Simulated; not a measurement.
# Er2Ir4, PBE: a self-consistent calculation at fixed positions

Program: an electronic-structure code (development build), plane waves with its own PAW datasets. The cell is a slab in vacuum. It was generated, and needn't be a real material.

## Input

Lengths are in Å, energies in eV and positions fractional. Keys for the starting density, mixing and convergence are left out.

```yaml
crystal:
  lattice:
    - [7.640712, 0.0, 0.0]
    - [0.064448, 5.350525, 0.0]
    - [0.0, 0.0, 12.268485]
  atoms:
    - { symbol: Er, position: [0.384128, 0.584999, 0.169351] }
    - { symbol: Er, position: [0.648417, 0.192666, 0.176515] }
    - { symbol: Ir, position: [0.03285, 0.907046, 0.178212] }
    - { symbol: Ir, position: [0.251807, 0.159175, 0.037012] }
    - { symbol: Ir, position: [0.737856, 0.58876, 0.048615] }
    - { symbol: Ir, position: [0.006735, 0.384591, 0.172327] }
kpoints:
  mp_grid: { grid: [3, 4, 1], shift: [0.5, 0.0, 0.0] }
magnetization:
  spin_polarized: false
scf:
  occupations: { method: fermi_dirac }
  lower_state_search: "off"
hamiltonian:
  pseudopotentials: { kind: paw }
  xc: pbe
basis:
  ecutwfc: 420
```

## Result

- Free energy: -71903.6261 eV per cell, -11983.9377 eV per atom (its zero depends on the PAW datasets)
- Energy extrapolated to zero smearing: -71902.8995 eV per cell
- Valence electrons: 112
- k-points at the start of the run: 7
- Spin: not polarised

Electrons near each atom are the smooth valence density's integral over a sphere (radii in Å: Er 1.40, Ir 1.40). The spheres may overlap, only waves up to 11 Å⁻¹ are summed, and the values aren't ionic charges.

| Atom | Electrons |
|---|---|
| Er 1 | 19.98 |
| Er 2 | 20.03 |
| Ir 3 | 15.61 |
| Ir 4 | 15.55 |
| Ir 5 | 15.61 |
| Ir 6 | 15.70 |

Long-wave Fourier components of the smooth valence density, as its integral over the cell times exp(-iG·r), in electrons:

| h k l | d, Å | Re | Im |
|---|---|---|---|
| 0 0 1 | 12.268 | 66.5 | -75.6 |
| 1 0 0 | 7.640 | 2.60 | -1.13 |
| 1 0 1 | 6.485 | 0.08 | -4.29 |
| 1 0 -1 | 6.485 | -0.66 | 1.82 |
| 0 0 2 | 6.134 | -13.9 | -71.4 |
| 0 1 0 | 5.351 | -12.7 | -14.0 |
| 0 1 1 | 4.904 | -17.5 | 0.09 |
| 0 1 -1 | 4.904 | 0.31 | -17.0 |
| 1 0 2 | 4.783 | -2.87 | -1.89 |
| 1 0 -2 | 4.783 | -3.77 | -0.86 |
| 1 1 0 | 4.408 | 11.7 | -3.88 |
| 1 -1 0 | 4.358 | 6.90 | -6.09 |
| 1 1 1 | 4.148 | 4.83 | -31.4 |
| 1 1 -1 | 4.148 | -10.8 | 9.80 |

This state isn't known to be the ground state.
